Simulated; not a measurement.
# Bi4Fe4O12, PBE +U: a self-consistent calculation at fixed positions

Program: an electronic-structure code (development build), plane waves with its own PAW datasets. The cell matches entry 2102918 of the Crystallography Open Database, at 0.962 times its volume per atom.

## Input

Lengths are in Å, energies in eV and positions fractional. Keys for the starting density, mixing and convergence are left out.

```yaml
crystal:
  lattice:
    - [2.77363681, 1.6013629, 4.60169811]
    - [-5.54727361, 3.2027258, 9.20339622]
    - [0.0, -3.2027258, 4.60169811]
  atoms:
    - { symbol: Bi, position: [0.0, 0.0, 0.0] }
    - { symbol: Bi, position: [0.0, 0.5, 0.0] }
    - { symbol: Bi, position: [0.5, 0.25, 0.5] }
    - { symbol: Bi, position: [0.5, 0.75, 0.5] }
    - { symbol: Fe, position: [0.22288, 0.11144, 0.22288] }
    - { symbol: Fe, position: [0.22288, 0.61144, 0.22288] }
    - { symbol: Fe, position: [0.72288, 0.36144, 0.72288] }
    - { symbol: Fe, position: [0.72288, 0.86144, 0.72288] }
    - { symbol: O, position: [0.40564, 0.26112, 0.93844] }
    - { symbol: O, position: [0.40564, 0.76112, 0.93844] }
    - { symbol: O, position: [0.93844, 0.20282, 0.52224] }
    - { symbol: O, position: [0.93844, 0.70282, 0.52224] }
    - { symbol: O, position: [0.52224, 0.46922, 0.40564] }
    - { symbol: O, position: [0.52224, 0.96922, 0.40564] }
    - { symbol: O, position: [0.43844, 0.01112, 0.90564] }
    - { symbol: O, position: [0.43844, 0.51112, 0.90564] }
    - { symbol: O, position: [0.02224, 0.45282, 0.43844] }
    - { symbol: O, position: [0.02224, 0.95282, 0.43844] }
    - { symbol: O, position: [0.90564, 0.21922, 0.02224] }
    - { symbol: O, position: [0.90564, 0.71922, 0.02224] }
kpoints:
  mp_grid: { grid: [4, 2, 4], shift: [0.0, 0.5, 0.0] }
magnetization:
  spin_polarized: true
scf:
  occupations: { method: methfessel_paxton, width: 0.1099 }
hamiltonian:
  pseudopotentials: { kind: paw }
  xc: pbe
  hubbard:
    projectors: all-electron-ortho-atomic
    sites: [{ species: Fe, l: d, u_eff: 3.72 }]
basis:
  ecutwfc: 420
```

## Result

- Free energy: -74305.3938 eV per cell, -3715.2697 eV per atom (its zero depends on the PAW datasets)
- Energy extrapolated to zero smearing: -74305.3938 eV per cell
- Valence electrons: 196
- k-points at the start of the run: 16 (the crystal's symmetry wasn't imposed)
- Spin: collinear
- Total spin moment of the cell: about 0.0 μB

Electrons near each atom are the smooth valence density's integral over a sphere (radii in Å: Bi 1.40, Fe 1.40, O 0.95). The spheres may overlap, only waves up to 11 Å⁻¹ are summed, and the values aren't ionic charges. The spin moments are the program's own, from other spheres that don't overlap.

| Atom | Electrons | Spin moment, μB |
|---|---|---|
| Bi 1 | 12.64 | 0.00 |
| Bi 2 | 12.64 | 0.00 |
| Bi 3 | 12.64 | 0.00 |
| Bi 4 | 12.64 | 0.00 |
| Fe 5 | 15.96 | 3.76 |
| Fe 6 | 15.96 | 3.76 |
| Fe 7 | 15.96 | -3.76 |
| Fe 8 | 15.96 | -3.76 |
| O 9 | 5.70 | 0.05 |
| O 10 | 5.70 | 0.05 |
| O 11 | 5.70 | 0.05 |
| O 12 | 5.70 | 0.05 |
| O 13 | 5.70 | 0.05 |
| O 14 | 5.70 | 0.05 |
| O 15 | 5.70 | -0.05 |
| O 16 | 5.70 | -0.05 |
| O 17 | 5.70 | -0.05 |
| O 18 | 5.70 | -0.05 |
| O 19 | 5.70 | -0.05 |
| O 20 | 5.70 | -0.05 |

Long-wave Fourier components of the smooth valence density, as its integral over the cell times exp(-iG·r), in electrons:

| h k l | d, Å | Re | Im |
|---|---|---|---|
| 1 2 0 | 3.943 | -21.2 | -29.9 |
| 0 2 1 | 3.943 | -21.2 | -29.9 |
| 1 0 1 | 3.943 | -21.2 | -29.9 |
| 1 2 2 | 2.803 | 52.8 | 15.4 |
| 2 2 1 | 2.803 | 52.8 | 15.4 |
| 1 4 1 | 2.803 | 52.8 | 15.4 |
| 1 0 -1 | 2.774 | 52.7 | 0.00 |
| 0 2 -1 | 2.774 | 52.7 | 0.00 |
| 1 -2 0 | 2.774 | 52.7 | 0.00 |
| 2 2 0 | 2.376 | 15.4 | -13.6 |
| 0 2 2 | 2.376 | -15.4 | 13.6 |
| 1 0 2 | 2.376 | 15.4 | -13.6 |
| 1 4 0 | 2.376 | -15.4 | 13.6 |
| 2 0 1 | 2.376 | -15.4 | 13.6 |

This state isn't known to be the ground state.
